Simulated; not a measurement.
# OGe, LDA: a self-consistent calculation at fixed positions

Program: an electronic-structure code (development build), plane waves with its own PAW datasets. The cell is a known structure type with other elements put in, then strained and with its atoms displaced. It was generated, and needn't be a real material.

## Input

Lengths are in Å, energies in eV and positions fractional. Keys for the starting density, mixing and convergence are left out.

```yaml
crystal:
  lattice:
    - [0.001003, 2.261848, 2.263426]
    - [2.262963, 0.000276, 2.264152]
    - [2.262266, 2.261877, 0.000974]
  atoms:
    - { symbol: O, position: [0.970806, 0.099607, 0.956678] }
    - { symbol: Ge, position: [0.432396, 0.481988, 0.467853] }
kpoints:
  mp_grid: { grid: [7, 7, 7], shift: [0.0, 0.0, 0.0] }
magnetization:
  spin_polarized: false
scf:
  occupations: { method: fermi_dirac, width: 0.0147 }
  lower_state_search: "off"
hamiltonian:
  pseudopotentials: { kind: paw }
  xc: lda
basis:
  ecutwfc: 420
```

## Result

- Free energy: -4769.7408 eV per cell, -2384.8704 eV per atom (its zero depends on the PAW datasets)
- Energy extrapolated to zero smearing: -4769.7408 eV per cell
- Valence electrons: 20
- k-points at the start of the run: 172
- Spin: not polarised

Electrons near each atom are the smooth valence density's integral over a sphere (radii in Å: O 0.95, Ge 1.40). The spheres may overlap, only waves up to 11 Å⁻¹ are summed, and the values aren't ionic charges.

| Atom | Electrons |
|---|---|
| O 1 | 5.66 |
| Ge 2 | 13.18 |

Long-wave Fourier components of the smooth valence density, as the integral over the cell of the density times exp(-iG·r), in electrons:

| h k l | d, Å | Re | Im |
|---|---|---|---|
| 1 1 1 | 2.613 | -2.66 | -6.58 |
| 0 1 0 | 2.613 | -5.57 | -3.27 |
| 0 0 1 | 2.612 | -4.83 | -0.71 |
| 1 0 0 | 2.612 | -4.15 | -2.90 |
| 1 1 0 | 2.263 | 10.1 | 2.52 |
| 0 1 1 | 2.262 | 11.0 | 1.21 |
| 1 0 1 | 2.262 | 9.70 | 6.26 |
| 1 2 1 | 1.601 | 5.36 | 3.05 |
| 2 1 1 | 1.600 | 4.42 | 5.53 |
| 0 1 -1 | 1.600 | 7.24 | -2.14 |
| 1 1 2 | 1.599 | 5.57 | 5.06 |
| 1 0 -1 | 1.599 | 7.89 | 1.14 |
| 1 -1 0 | 1.599 | 7.13 | 3.33 |
| 2 2 1 | 1.365 | -0.33 | -5.67 |

This state isn't known to be the ground state.
